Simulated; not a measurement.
# Ca2Al4, a composed functional: a self-consistent calculation at fixed positions

Program: an electronic-structure code (development build), plane waves with its own PAW datasets. The cell matches entry 1010450 of the Crystallography Open Database, at 0.988 times its volume per atom.

## Input

Lengths are in Å, energies in eV and positions fractional. Keys for the starting density, mixing and convergence are left out.

```yaml
crystal:
  lattice:
    - [0.0, 3.994139, 3.994139]
    - [3.994139, 0.0, 3.994139]
    - [3.994139, 3.994139, 0.0]
  atoms:
    - { symbol: Ca, position: [0.125, 0.125, 0.125] }
    - { symbol: Ca, position: [0.875, 0.875, 0.875] }
    - { symbol: Al, position: [0.5, 0.5, 0.5] }
    - { symbol: Al, position: [0.0, 0.5, 0.5] }
    - { symbol: Al, position: [0.5, 0.5, 0.0] }
    - { symbol: Al, position: [0.5, 0.0, 0.5] }
kpoints:
  mp_grid: { grid: [4, 4, 4], shift: [0.0, 0.0, 0.0] }
magnetization:
  spin_polarized: false
scf:
  occupations: { method: fermi_dirac, width: 0.0427 }
  lower_state_search: "off"
hamiltonian:
  pseudopotentials: { kind: paw }
  xc: { exchange: r2scan, correlation: pbe }
basis:
  ecutwfc: 500
```

## Result

- Free energy: -5807.3656 eV per cell, -967.8943 eV per atom (its zero depends on the PAW datasets)
- Energy extrapolated to zero smearing: -5807.3552 eV per cell
- Valence electrons: 32
- k-points at the start of the run: 8
- Spin: not polarised

Electrons near each atom are the smooth valence density's integral over a sphere (radii in Å: Ca 1.40, Al 1.40). The spheres may overlap, only waves up to 11 Å⁻¹ are summed, and the values aren't ionic charges.

| Atom | Electrons |
|---|---|
| Ca 1 | 8.47 |
| Ca 2 | 8.47 |
| Al 3 | 2.04 |
| Al 4 | 2.04 |
| Al 5 | 2.04 |
| Al 6 | 2.04 |

Long-wave Fourier components of the smooth valence density, as its integral over the cell times exp(-iG·r), in electrons:

| h k l | d, Å | Re | Im |
|---|---|---|---|
| 0 1 0 | 4.612 | 7.42 | 0.00 |
| 1 0 0 | 4.612 | 7.42 | 0.00 |
| 0 0 1 | 4.612 | 7.42 | 0.00 |
| 1 1 1 | 4.612 | -7.42 | 0.00 |
| 1 -1 0 | 2.824 | 10.5 | 0.00 |
| 0 1 -1 | 2.824 | 10.5 | 0.00 |
| 1 0 -1 | 2.824 | 10.5 | 0.00 |
| 1 2 1 | 2.824 | -10.5 | 0.00 |
| 2 1 1 | 2.824 | -10.5 | 0.00 |
| 1 1 2 | 2.824 | -10.5 | 0.00 |
| 0 2 1 | 2.409 | -6.55 | 0.00 |
| 1 1 -1 | 2.409 | 6.55 | 0.00 |
| 1 2 0 | 2.409 | -6.55 | 0.00 |
| 1 -1 1 | 2.409 | 6.55 | 0.00 |

This state isn't known to be the ground state.
